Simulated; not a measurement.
# OSm, B3LYP: a self-consistent calculation at fixed positions

Program: an electronic-structure code (development build), plane waves with its own PAW datasets. The cell matches entry 4124663 of the Crystallography Open Database, at 1.032 times its volume per atom.

## Input

Lengths are in Å, energies in eV and positions fractional. Keys for the starting density, mixing and convergence are left out.

```yaml
crystal:
  lattice:
    - [0.0, 2.54239898, 2.54239898]
    - [2.54239898, 0.0, 2.54239898]
    - [2.54239898, 2.54239898, 0.0]
  atoms:
    - { symbol: O, position: [0.5, 0.5, 0.5] }
    - { symbol: Sm, position: [0.0, 0.0, 0.0], spin: 5.0 }
kpoints:
  mp_grid: { grid: [4, 4, 4], shift: [0, 0, 0] }
magnetization:
  spin_polarized: true
scf:
  occupations: { method: fermi_dirac }
hamiltonian:
  pseudopotentials: { kind: paw }
  xc: b3lyp
basis:
  ecutwfc: 420
```

## Result

The hybrid ran on the mesh above. Its free energy and density were then corrected to a 6×6×6 mesh, by adding the change that a BLYP run showed between the two meshes.

- Free energy: -8831.0098 eV per cell, -4415.5049 eV per atom (its zero depends on the PAW datasets)
- Valence electrons: 22
- Spin: collinear
- Total spin moment of the cell: about 6.0 μB

Electrons near each atom are the smooth valence density's integral over a sphere (radii in Å: O 0.95, Sm 1.40). The spheres may overlap, only waves up to 11 Å⁻¹ are summed, and the values aren't ionic charges. The spin moments are the program's own, from other spheres that don't overlap.

| Atom | Electrons | Spin moment, μB |
|---|---|---|
| O 1 | 5.69 | -0.05 |
| Sm 2 | 13.89 | 5.68 |

Long-wave Fourier components of the smooth valence density, as its integral over the cell times exp(-iG·r), in electrons:

| h k l | d, Å | Re | Im |
|---|---|---|---|
| 0 0 1 | 2.936 | 4.17 | 0.00 |
| 0 1 0 | 2.936 | 4.16 | 0.00 |
| 1 0 0 | 2.936 | 4.17 | 0.00 |
| 1 1 1 | 2.936 | 4.17 | 0.00 |
| 0 1 1 | 2.542 | 11.5 | 0.00 |
| 1 0 1 | 2.542 | 11.5 | 0.00 |
| 1 1 0 | 2.542 | 11.5 | 0.00 |
| 1 2 1 | 1.798 | 6.80 | 0.00 |
| 2 1 1 | 1.798 | 6.77 | 0.00 |
| 0 1 -1 | 1.798 | 6.80 | 0.00 |
| 1 0 -1 | 1.798 | 6.77 | 0.00 |
| 1 1 2 | 1.798 | 6.77 | 0.00 |
| 1 -1 0 | 1.798 | 6.80 | 0.00 |
| 0 1 2 | 1.533 | 1.04 | 0.00 |

This state isn't known to be the ground state. A hybrid can settle in a wrong state on a partly filled d or f shell, so these values are doubtful.
